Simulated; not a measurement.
# I6Y2, a composed functional: a self-consistent calculation at fixed positions

Program: an electronic-structure code (development build), plane waves with its own PAW datasets. The cell is disordered. It was generated, and needn't be a real material.

## Input

Lengths are in Å, energies in eV and positions fractional. Keys for the starting density, mixing and convergence are left out.

```yaml
crystal:
  lattice:
    - [6.873557, -0.260222, -0.15904]
    - [-0.047783, 6.233136, 1.149586]
    - [0.609614, -0.663288, 8.081978]
  atoms:
    - { symbol: I, position: [0.984471, 0.593033, 0.502856] }
    - { symbol: I, position: [0.376482, 0.639458, 0.241361] }
    - { symbol: I, position: [0.150338, 0.122133, 0.414643] }
    - { symbol: I, position: [0.812792, 0.155311, 0.737725] }
    - { symbol: I, position: [0.848477, 0.664166, 0.114661] }
    - { symbol: I, position: [0.43169, 0.34557, 0.92888] }
    - { symbol: "Y", position: [0.660855, 0.132487, 0.29997] }
    - { symbol: "Y", position: [0.248982, 0.850196, 0.814617] }
kpoints:
  mp_grid: { grid: [3, 3, 3], shift: [0.5, 0.0, 0.5] }
magnetization:
  spin_polarized: false
scf:
  occupations: { method: fermi_dirac }
  lower_state_search: "off"
hamiltonian:
  pseudopotentials: { kind: paw }
  xc: { exchange: r2scan, correlation: pbesol }
basis:
  ecutwfc: 500
```

## Result

- Free energy: -52962.9624 eV per cell, -6620.3703 eV per atom (its zero depends on the PAW datasets)
- Energy extrapolated to zero smearing: -52962.9073 eV per cell
- Valence electrons: 124
- k-points at the start of the run: 14
- Spin: not polarised

Electrons near each atom are the smooth valence density's integral over a sphere (radii in Å: I 1.40, Y 1.40). The spheres may overlap, only waves up to 11 Å⁻¹ are summed, and the values aren't ionic charges.

| Atom | Electrons |
|---|---|
| I 1 | 15.11 |
| I 2 | 15.09 |
| I 3 | 15.09 |
| I 4 | 15.07 |
| I 5 | 15.08 |
| I 6 | 15.08 |
| Y 7 | 8.43 |
| Y 8 | 8.43 |

Long-wave Fourier components of the smooth valence density, as the integral over the cell of the density times exp(-iG·r), in electrons:

| h k l | d, Å | Re | Im |
|---|---|---|---|
| 0 0 1 | 8.077 | -2.80 | -11.6 |
| 1 0 0 | 6.860 | 9.59 | -2.75 |
| 0 1 0 | 6.298 | -8.31 | -1.77 |
| 1 0 1 | 5.391 | -31.8 | 9.92 |
| 0 1 1 | 5.233 | 8.65 | 17.0 |
| 1 0 -1 | 5.080 | -20.6 | 0.47 |
| 1 -1 0 | 4.771 | -1.72 | -8.74 |
| 0 1 -1 | 4.737 | -28.6 | -6.86 |
| 1 1 0 | 4.518 | 9.15 | 11.3 |
| 1 -1 -1 | 4.174 | 12.1 | 3.01 |
| 1 1 1 | 4.148 | 1.01 | 26.1 |
| 1 -1 1 | 4.045 | 14.0 | -16.2 |
| 0 0 2 | 4.038 | -6.82 | 13.3 |
| 1 1 -1 | 3.765 | 11.4 | 0.12 |

This state isn't known to be the ground state.
